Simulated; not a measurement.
# ErRh3Sb2, PBE: a self-consistent calculation at fixed positions

Program: an electronic-structure code (development build), plane waves with its own PAW datasets. The cell is a known structure type with other elements put in, at an estimated volume. It was generated, and needn't be a real material.

## Input

Lengths are in Å, energies in eV and positions fractional. Keys for the starting density, mixing and convergence are left out.

```yaml
crystal:
  lattice:
    - [3.135764, 5.413554, 0.0]
    - [3.135764, -5.413554, 0.0]
    - [0.022146, 0.0, -3.624962]
  atoms:
    - { symbol: Er, position: [0.0, 0.0, 0.0] }
    - { symbol: Rh, position: [0.5, 0.5, 0.5] }
    - { symbol: Rh, position: [0.5, 0.0, 0.5] }
    - { symbol: Rh, position: [0.0, 0.5, 0.5] }
    - { symbol: Sb, position: [0.336, 0.664, 0.0] }
    - { symbol: Sb, position: [0.664, 0.336, 0.0] }
kpoints:
  mp_grid: { grid: [4, 4, 5], shift: [0.0, 0.0, 0.0] }
magnetization:
  spin_polarized: false
scf:
  occupations: { method: fermi_dirac, width: 0.0148 }
  lower_state_search: "off"
hamiltonian:
  pseudopotentials: { kind: paw }
  xc: pbe
basis:
  ecutwfc: 420
```

## Result

- Free energy: -44265.4896 eV per cell, -7377.5816 eV per atom (its zero depends on the PAW datasets)
- Energy extrapolated to zero smearing: -44265.4632 eV per cell
- Valence electrons: 103
- k-points at the start of the run: 27
- Spin: not polarised

Electrons near each atom are the smooth valence density's integral over a sphere (radii in Å: Er 1.40, Rh 1.40, Sb 1.40). The spheres may overlap, only waves up to 11 Å⁻¹ are summed, and the values aren't ionic charges.

| Atom | Electrons |
|---|---|
| Er 1 | 19.85 |
| Rh 2 | 16.49 |
| Rh 3 | 16.42 |
| Rh 4 | 16.42 |
| Sb 5 | 13.49 |
| Sb 6 | 13.49 |

Long-wave Fourier components of the smooth valence density, as its integral over the cell times exp(-iG·r), in electrons:

| h k l | d, Å | Re | Im |
|---|---|---|---|
| 0 1 0 | 5.427 | -8.57 | 0.00 |
| 1 0 0 | 5.427 | -8.57 | 0.00 |
| 1 -1 0 | 5.414 | -7.49 | 0.00 |
| 0 0 1 | 3.625 | -0.47 | 0.00 |
| 1 1 0 | 3.136 | 22.0 | 0.00 |
| 1 -2 0 | 3.128 | 21.9 | 0.00 |
| 2 -1 0 | 3.128 | 21.9 | 0.00 |
| 0 1 1 | 3.022 | 16.3 | 0.00 |
| 1 0 1 | 3.022 | 16.3 | 0.00 |
| 1 -1 1 | 3.012 | 17.0 | 0.00 |
| 1 -1 -1 | 3.012 | 17.0 | 0.00 |
| 0 1 -1 | 3.007 | 16.2 | 0.00 |
| 1 0 -1 | 3.007 | 16.2 | 0.00 |
| 0 2 0 | 2.713 | 35.3 | 0.00 |

This state isn't known to be the ground state.
